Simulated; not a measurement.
# U2N2Te2, r2SCAN: a self-consistent calculation at fixed positions

Program: an electronic-structure code (development build), plane waves with its own PAW datasets. The cell matches entry 1523187 of the Crystallography Open Database, at 1.040 times its volume per atom. It carries a charge of +1 e.

## Input

Lengths are in Å, energies in eV and positions fractional. Keys for the starting density, mixing and convergence are left out.

```yaml
crystal:
  lattice:
    - [3.96797769, 0.0, 0.0]
    - [0.0, 3.96797769, 0.0]
    - [0.0, 0.0, 7.59293117]
  atoms:
    - { symbol: U, position: [0.5, 0.0, 0.155] }
    - { symbol: U, position: [0.0, 0.5, 0.845] }
    - { symbol: "N", position: [0.0, 0.0, 0.0] }
    - { symbol: "N", position: [0.5, 0.5, 0.0] }
    - { symbol: Te, position: [0.5, 0.0, 0.631] }
    - { symbol: Te, position: [0.0, 0.5, 0.369] }
kpoints:
  mp_grid: { grid: [5, 5, 3], shift: [0.0, 0.0, 0.0] }
magnetization:
  spin_polarized: true
scf:
  occupations: { method: fermi_dirac, width: 0.0601 }
hamiltonian:
  pseudopotentials: { kind: paw }
  xc: r2scan
total_charge: 1
basis:
  ecutwfc: 500
```

## Result

- Free energy: -42980.4365 eV per cell, -7163.4061 eV per atom (its zero depends on the PAW datasets)
- Energy extrapolated to zero smearing: -42980.4040 eV per cell
- Valence electrons: 69
- k-points at the start of the run: 12
- Spin: collinear
- Total spin moment of the cell: about 1.6 μB

Electrons near each atom are the smooth valence density's integral over a sphere (radii in Å: U 1.40, N 1.02, Te 1.40). The spheres may overlap, only waves up to 11 Å⁻¹ are summed, and the values aren't ionic charges. The spin moments are the program's own, from other spheres that don't overlap.

| Atom | Electrons | Spin moment, μB |
|---|---|---|
| U 1 | 10.83 | 0.95 |
| U 2 | 10.83 | 0.95 |
| N 3 | 4.94 | -0.14 |
| N 4 | 4.94 | -0.14 |
| Te 5 | 14.04 | -0.18 |
| Te 6 | 14.04 | -0.18 |

Long-wave Fourier components of the smooth valence density, as the integral over the cell of the density times exp(-iG·r), in electrons:

| h k l | d, Å | Re | Im |
|---|---|---|---|
| 0 0 1 | 7.593 | 3.02 | 0.00 |
| 0 0 2 | 3.796 | 0.83 | 0.00 |
| 0 1 1 | 3.517 | 0.00 | 4.42 |
| 0 1 -1 | 3.517 | 0.00 | -4.42 |
| 1 0 1 | 3.517 | 0.00 | -4.42 |
| 1 0 -1 | 3.517 | 0.00 | 4.42 |
| 1 1 0 | 2.806 | -20.6 | 0.00 |
| 1 -1 0 | 2.806 | -20.6 | 0.00 |
| 0 1 2 | 2.743 | 0.00 | -25.7 |
| 0 1 -2 | 2.743 | 0.00 | 25.7 |
| 1 0 2 | 2.743 | 0.00 | 25.7 |
| 1 0 -2 | 2.743 | 0.00 | -25.7 |
| 1 1 1 | 2.632 | 12.6 | 0.00 |
| 1 1 -1 | 2.632 | 12.6 | 0.00 |

This state isn't known to be the ground state. An open f shell has many self-consistent states, and a run often ends in a higher one.
